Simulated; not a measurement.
# As3K3S6, PBE: a self-consistent calculation at fixed positions

Program: an electronic-structure code (development build), plane waves with its own PAW datasets. The cell is a slab in vacuum. It was generated, and needn't be a real material.

## Input

Lengths are in Å, energies in eV and positions fractional. Keys for the starting density, mixing and convergence are left out.

```yaml
crystal:
  lattice:
    - [7.497984, 0.0, 0.0]
    - [1.040685, -3.8239, 0.0]
    - [0.0, 0.0, 20.360239]
  atoms:
    - { symbol: As, position: [0.489247, 0.451861, 0.021849] }
    - { symbol: As, position: [0.415999, 0.977255, 0.190737] }
    - { symbol: As, position: [0.310503, 0.51692, 0.361137] }
    - { symbol: K, position: [0.939806, 0.687681, 0.106562] }
    - { symbol: K, position: [0.84713, 0.298318, 0.273414] }
    - { symbol: K, position: [0.772809, 0.792101, 0.443047] }
    - { symbol: S, position: [0.631504, 0.370516, 0.150351] }
    - { symbol: S, position: [0.54126, 0.881731, 0.316343] }
    - { symbol: S, position: [0.462165, 0.430603, 0.483781] }
    - { symbol: S, position: [0.261451, 0.054625, 0.066222] }
    - { symbol: S, position: [0.18739, 0.591289, 0.234903] }
    - { symbol: S, position: [0.075876, 0.13371, 0.408401] }
kpoints:
  mp_grid: { grid: [3, 5, 1], shift: [0.0, 0.5, 0.0] }
magnetization:
  spin_polarized: false
scf:
  occupations: { method: fermi_dirac }
  lower_state_search: "off"
hamiltonian:
  pseudopotentials: { kind: paw }
  xc: pbe
basis:
  ecutwfc: 420
```

## Result

- Free energy: -24596.1737 eV per cell, -2049.6811 eV per atom (its zero depends on the PAW datasets)
- Energy extrapolated to zero smearing: -24596.0142 eV per cell
- Valence electrons: 108
- k-points at the start of the run: 8
- Spin: not polarised

Electrons near each atom are the smooth valence density's integral over a sphere (radii in Å: As 1.40, K 1.40, S 1.32). The spheres may overlap, only waves up to 11 Å⁻¹ are summed, and the values aren't ionic charges.

| Atom | Electrons |
|---|---|
| As 1 | 13.47 |
| As 2 | 13.55 |
| As 3 | 13.47 |
| K 4 | 7.85 |
| K 5 | 7.88 |
| K 6 | 7.87 |
| S 7 | 5.19 |
| S 8 | 5.17 |
| S 9 | 4.96 |
| S 10 | 5.07 |
| S 11 | 5.16 |
| S 12 | 5.10 |

Long-wave Fourier components of the smooth valence density, as the integral over the cell of the density times exp(-iG·r), in electrons:

| h k l | d, Å | Re | Im |
|---|---|---|---|
| 0 0 1 | 20.360 | 3.98 | -66.8 |
| 0 0 2 | 10.180 | 1.53 | 0.19 |
| 1 0 0 | 7.235 | -25.2 | -12.2 |
| 1 0 1 | 6.817 | -18.9 | 9.58 |
| 1 0 -1 | 6.817 | -0.16 | -12.3 |
| 0 0 3 | 6.787 | 4.32 | -19.6 |
| 1 0 2 | 5.897 | -2.31 | 7.86 |
| 1 0 -2 | 5.897 | -9.57 | -0.85 |
| 0 0 4 | 5.090 | 1.33 | 2.17 |
| 1 0 3 | 4.950 | -6.33 | -10.3 |
| 1 0 -3 | 4.950 | -2.26 | -7.02 |
| 1 0 4 | 4.163 | -12.9 | 4.96 |
| 1 0 -4 | 4.163 | -8.74 | 8.96 |
| 0 0 5 | 4.072 | 12.1 | -6.59 |

This state isn't known to be the ground state.
